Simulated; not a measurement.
# Cs2Au2STe, a composed functional: a self-consistent calculation at fixed positions

Program: an electronic-structure code (development build), plane waves with its own PAW datasets. The cell is a crystal's, with a point defect. It was generated, and needn't be a real material.

## Input

Lengths are in Å, energies in eV and positions fractional. Keys for the starting density, mixing and convergence are left out.

```yaml
crystal:
  lattice:
    - [6.309781, 0.331032, -0.247734]
    - [0.283917, 5.561001, -0.035346]
    - [-0.286065, -0.047588, 6.968161]
  atoms:
    - { symbol: Cs, position: [0.274709, 0.510657, 0.700499] }
    - { symbol: Cs, position: [0.754911, 0.510934, 0.292263] }
    - { symbol: Au, position: [0.96779, 0.006048, 0.004207] }
    - { symbol: Au, position: [0.500353, 0.989049, 0.995269] }
    - { symbol: S, position: [0.278346, 0.006705, 0.304101] }
    - { symbol: Te, position: [0.754269, 0.994892, 0.718146] }
kpoints:
  mp_grid: { grid: [3, 3, 3], shift: [0.5, 0.0, 0.0] }
magnetization:
  spin_polarized: false
scf:
  occupations: { method: fermi_dirac }
  lower_state_search: "off"
hamiltonian:
  pseudopotentials: { kind: paw }
  xc: { exchange: { rpw86: 0.8, pbe: 0.2 }, correlation: pbesol }
total_charge: -1
basis:
  ecutwfc: 420
```

## Result

- Free energy: -45851.5749 eV per cell, -7641.9291 eV per atom (its zero depends on the PAW datasets)
- Energy extrapolated to zero smearing: -45851.5045 eV per cell
- Valence electrons: 79
- k-points at the start of the run: 14
- Spin: not polarised

Electrons near each atom are the smooth valence density's integral over a sphere (radii in Å: Cs 1.40, Au 1.40, S 1.32, Te 1.40). The spheres may overlap, only waves up to 11 Å⁻¹ are summed, and the values aren't ionic charges.

| Atom | Electrons |
|---|---|
| Cs 1 | 6.69 |
| Cs 2 | 6.69 |
| Au 3 | 17.99 |
| Au 4 | 17.85 |
| S 5 | 5.15 |
| Te 6 | 14.40 |

Long-wave Fourier components of the smooth valence density, as its integral over the cell times exp(-iG·r), in electrons:

| h k l | d, Å | Re | Im |
|---|---|---|---|
| 0 0 1 | 6.951 | 25.9 | 9.00 |
| 1 0 0 | 6.270 | -1.73 | 12.4 |
| 0 1 0 | 5.538 | 38.8 | 1.57 |
| 1 0 -1 | 4.851 | 5.99 | 3.14 |
| 1 0 1 | 4.482 | -5.97 | 1.53 |
| 1 1 0 | 4.380 | -0.55 | 9.40 |
| 0 1 -1 | 4.346 | 29.4 | -7.82 |
| 0 1 1 | 4.317 | 28.1 | 8.33 |
| 1 -1 0 | 3.954 | 0.34 | 12.1 |
| 1 1 -1 | 3.812 | 22.4 | -1.09 |
| 1 1 1 | 3.608 | -21.4 | 1.29 |
| 1 -1 -1 | 3.506 | 20.3 | 2.47 |
| 0 0 2 | 3.476 | 7.42 | -2.18 |
| 1 -1 1 | 3.373 | -20.4 | 3.33 |

This state isn't known to be the ground state.
